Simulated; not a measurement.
# ZnAgCl3, PBE: a self-consistent calculation at fixed positions

Program: an electronic-structure code (development build), plane waves with its own PAW datasets. The cell is a known structure type with other elements put in, then strained and with its atoms displaced. It was generated, and needn't be a real material.

## Input

Lengths are in Å, energies in eV and positions fractional. Keys for the starting density, mixing and convergence are left out.

```yaml
crystal:
  lattice:
    - [4.752582, 0.008059, 0.083351]
    - [0.008059, 4.614875, 0.003833]
    - [0.083351, 0.003833, 4.686951]
  atoms:
    - { symbol: Zn, position: [0.466203, 0.437656, 0.479129] }
    - { symbol: Ag, position: [0.016683, 0.985323, 0.957053] }
    - { symbol: Cl, position: [0.543777, 0.512053, 0.963577] }
    - { symbol: Cl, position: [0.00415, 0.442433, 0.505951] }
    - { symbol: Cl, position: [0.543185, 0.00382, 0.53267] }
kpoints:
  mp_grid: { grid: [4, 4, 4], shift: [0.5, 0.0, 0.5] }
magnetization:
  spin_polarized: false
scf:
  occupations: { method: fermi_dirac }
  lower_state_search: "off"
hamiltonian:
  pseudopotentials: { kind: paw }
  xc: pbe
basis:
  ecutwfc: 420
```

## Result

- Free energy: -14150.2004 eV per cell, -2830.0401 eV per atom (its zero depends on the PAW datasets)
- Energy extrapolated to zero smearing: -14150.2004 eV per cell
- Valence electrons: 52
- k-points at the start of the run: 32
- Spin: not polarised

Electrons near each atom are the smooth valence density's integral over a sphere (radii in Å: Zn 1.40, Ag 1.40, Cl 1.28). The spheres may overlap, only waves up to 11 Å⁻¹ are summed, and the values aren't ionic charges.

| Atom | Electrons |
|---|---|
| Zn 1 | 11.71 |
| Ag 2 | 17.67 |
| Cl 3 | 6.27 |
| Cl 4 | 6.30 |
| Cl 5 | 6.38 |

Long-wave Fourier components of the smooth valence density, as its integral over the cell times exp(-iG·r), in electrons:

| h k l | d, Å | Re | Im |
|---|---|---|---|
| 1 0 0 | 4.750 | 0.96 | -1.05 |
| 0 0 1 | 4.685 | -0.05 | 5.39 |
| 0 1 0 | 4.615 | 1.51 | -3.98 |
| 1 0 1 | 3.396 | 17.3 | 3.88 |
| 1 1 0 | 3.316 | 16.8 | 3.37 |
| 1 -1 0 | 3.304 | 18.1 | -2.49 |
| 0 1 1 | 3.290 | 16.1 | 10.7 |
| 0 1 -1 | 3.285 | 17.6 | 1.91 |
| 1 0 -1 | 3.278 | 17.6 | -2.55 |
| 1 1 1 | 2.740 | 14.2 | -3.32 |
| 1 -1 1 | 2.731 | 12.4 | -1.21 |
| 1 1 -1 | 2.674 | 12.3 | -7.70 |
| 1 -1 -1 | 2.671 | 11.2 | -5.14 |
| 2 0 0 | 2.375 | 23.1 | -1.64 |

This state isn't known to be the ground state.
